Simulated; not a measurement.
# As2Fe2S6, a composed functional: a self-consistent calculation at fixed positions

Program: an electronic-structure code (development build), plane waves with its own PAW datasets. The cell is disordered. It was generated, and needn't be a real material.

## Input

Lengths are in Å, energies in eV and positions fractional. Keys for the starting density, mixing and convergence are left out.

```yaml
crystal:
  lattice:
    - [5.707744, 0.217713, 0.238574]
    - [0.455973, 6.597691, -0.81536]
    - [-0.34566, -0.540831, 6.24102]
  atoms:
    - { symbol: As, position: [0.764181, 0.166748, 0.541423] }
    - { symbol: As, position: [0.52348, 0.593369, 0.628277] }
    - { symbol: Fe, position: [0.766136, 0.731256, 0.255483] }
    - { symbol: Fe, position: [0.991594, 0.266968, 0.142368] }
    - { symbol: S, position: [0.750903, 0.930244, 0.873573] }
    - { symbol: S, position: [0.346536, 0.173938, 0.789179] }
    - { symbol: S, position: [0.223344, 0.848317, 0.960345] }
    - { symbol: S, position: [0.201601, 0.923899, 0.410486] }
    - { symbol: S, position: [0.000412, 0.500037, 0.788905] }
    - { symbol: S, position: [0.486175, 0.322467, 0.214083] }
kpoints:
  mp_grid: { grid: [3, 3, 3], shift: [0.0, 0.0, 0.0] }
magnetization:
  spin_polarized: false
scf:
  occupations: { method: fermi_dirac }
  lower_state_search: "off"
hamiltonian:
  pseudopotentials: { kind: paw }
  xc: { exchange: r2scan, correlation: pbe }
basis:
  ecutwfc: 500
```

## Result

- Free energy: -24118.3117 eV per cell, -2411.8312 eV per atom (its zero depends on the PAW datasets)
- Energy extrapolated to zero smearing: -24118.1648 eV per cell
- Valence electrons: 98
- k-points at the start of the run: 14
- Spin: not polarised

Electrons near each atom are the smooth valence density's integral over a sphere (radii in Å: As 1.40, Fe 1.40, S 1.32). The spheres may overlap, only waves up to 11 Å⁻¹ are summed, and the values aren't ionic charges.

| Atom | Electrons |
|---|---|
| As 1 | 13.52 |
| As 2 | 13.48 |
| Fe 3 | 14.69 |
| Fe 4 | 14.74 |
| S 5 | 4.99 |
| S 6 | 4.94 |
| S 7 | 4.94 |
| S 8 | 4.95 |
| S 9 | 4.95 |
| S 10 | 5.01 |

Long-wave Fourier components of the smooth valence density, as its integral over the cell times exp(-iG·r), in electrons:

| h k l | d, Å | Re | Im |
|---|---|---|---|
| 0 1 0 | 6.481 | -0.79 | -4.66 |
| 0 0 1 | 6.133 | -6.05 | -5.96 |
| 1 0 0 | 5.688 | 3.43 | 21.1 |
| 0 1 -1 | 5.012 | 1.72 | 0.06 |
| 1 1 0 | 4.503 | 4.13 | -13.2 |
| 1 0 1 | 4.180 | 22.6 | -25.9 |
| 1 0 -1 | 4.161 | 6.16 | 3.40 |
| 1 -1 0 | 4.078 | 9.86 | 12.1 |
| 0 1 1 | 4.050 | 0.72 | -4.39 |
| 1 1 -1 | 3.905 | -11.1 | -15.7 |
| 1 -1 1 | 3.631 | -2.25 | -8.61 |
| 1 1 1 | 3.406 | -22.0 | 8.67 |
| 0 2 0 | 3.241 | -22.1 | -11.6 |
| 1 -1 -1 | 3.202 | 0.39 | 7.33 |

This state isn't known to be the ground state.
